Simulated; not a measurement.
# Au2S5Ta2, a composed functional: a self-consistent calculation at fixed positions

Program: an electronic-structure code (development build), plane waves with its own PAW datasets. The cell is a crystal's, with a point defect. It was generated, and needn't be a real material.

## Input

Lengths are in Å, energies in eV and positions fractional. Keys for the starting density, mixing and convergence are left out.

```yaml
crystal:
  lattice:
    - [3.370199, 0.043476, 0.005525]
    - [1.594549, -7.020578, 0.009167]
    - [-0.012682, 0.007058, -7.684051]
  atoms:
    - { symbol: Au, position: [0.009328, 0.994259, 0.767648] }
    - { symbol: Au, position: [0.044913, 0.994486, 0.234179] }
    - { symbol: S, position: [0.882341, 0.223615, 0.043781] }
    - { symbol: S, position: [0.054951, 0.789333, 0.51767] }
    - { symbol: S, position: [0.328981, 0.349774, 0.351853] }
    - { symbol: Ta, position: [0.262602, 0.481121, 0.02351] }
    - { symbol: Ta, position: [0.736619, 0.520815, 0.502715] }
    - { symbol: S, position: [0.717123, 0.643637, 0.181993] }
    - { symbol: S, position: [0.334759, 0.335173, 0.660112] }
kpoints:
  mp_grid: { grid: [3, 2, 1], shift: [0, 0, 0] }
magnetization:
  spin_polarized: false
scf:
  occupations: { method: fermi_dirac, width: 0.0381 }
hamiltonian:
  pseudopotentials: { kind: paw }
  xc:
    exchange: pbe
    correlation: pbe
    exx: [{ coeff: 0.187, omega: 1.089 }, { coeff: 0.108 }]
basis:
  ecutwfc: 420
```

## Result

The hybrid ran on the mesh above. Its free energy and density were then corrected to a 6×3×3 mesh, by adding the change that a PBE run showed between the two meshes.

- Free energy: -50677.9537 eV per cell, -5630.8837 eV per atom (its zero depends on the PAW datasets)
- Valence electrons: 94
- k-points at the start of the run: 4
- Spin: not polarised

Electrons near each atom are the smooth valence density's integral over a sphere (radii in Å: Au 1.40, S 1.32, Ta 1.40). The spheres may overlap, only waves up to 11 Å⁻¹ are summed, and the values aren't ionic charges.

| Atom | Electrons |
|---|---|
| Au 1 | 17.71 |
| Au 2 | 17.89 |
| S 3 | 5.66 |
| S 4 | 5.47 |
| S 5 | 5.64 |
| Ta 6 | 11.23 |
| Ta 7 | 11.41 |
| S 8 | 5.60 |
| S 9 | 5.48 |

Long-wave Fourier components of the smooth valence density, as its integral over the cell times exp(-iG·r), in electrons:

| h k l | d, Å | Re | Im |
|---|---|---|---|
| 0 0 1 | 7.684 | -0.39 | -6.94 |
| 0 1 0 | 7.041 | 5.55 | -3.35 |
| 0 1 -1 | 5.196 | 3.05 | -9.27 |
| 0 1 1 | 5.186 | 6.38 | -1.28 |
| 0 0 2 | 3.842 | -9.66 | -7.66 |
| 0 2 0 | 3.520 | 32.1 | 5.12 |
| 0 1 -2 | 3.375 | -36.5 | -3.69 |
| 0 1 2 | 3.370 | -35.0 | 3.22 |
| 1 0 0 | 3.296 | 25.0 | -5.43 |
| 1 1 0 | 3.258 | 23.3 | 0.22 |
| 0 2 -1 | 3.203 | 6.26 | -2.30 |
| 0 2 1 | 3.198 | 0.71 | -3.01 |
| 1 0 -1 | 3.032 | 3.78 | -7.64 |
| 1 0 1 | 3.026 | 2.37 | -6.41 |

This state isn't known to be the ground state.
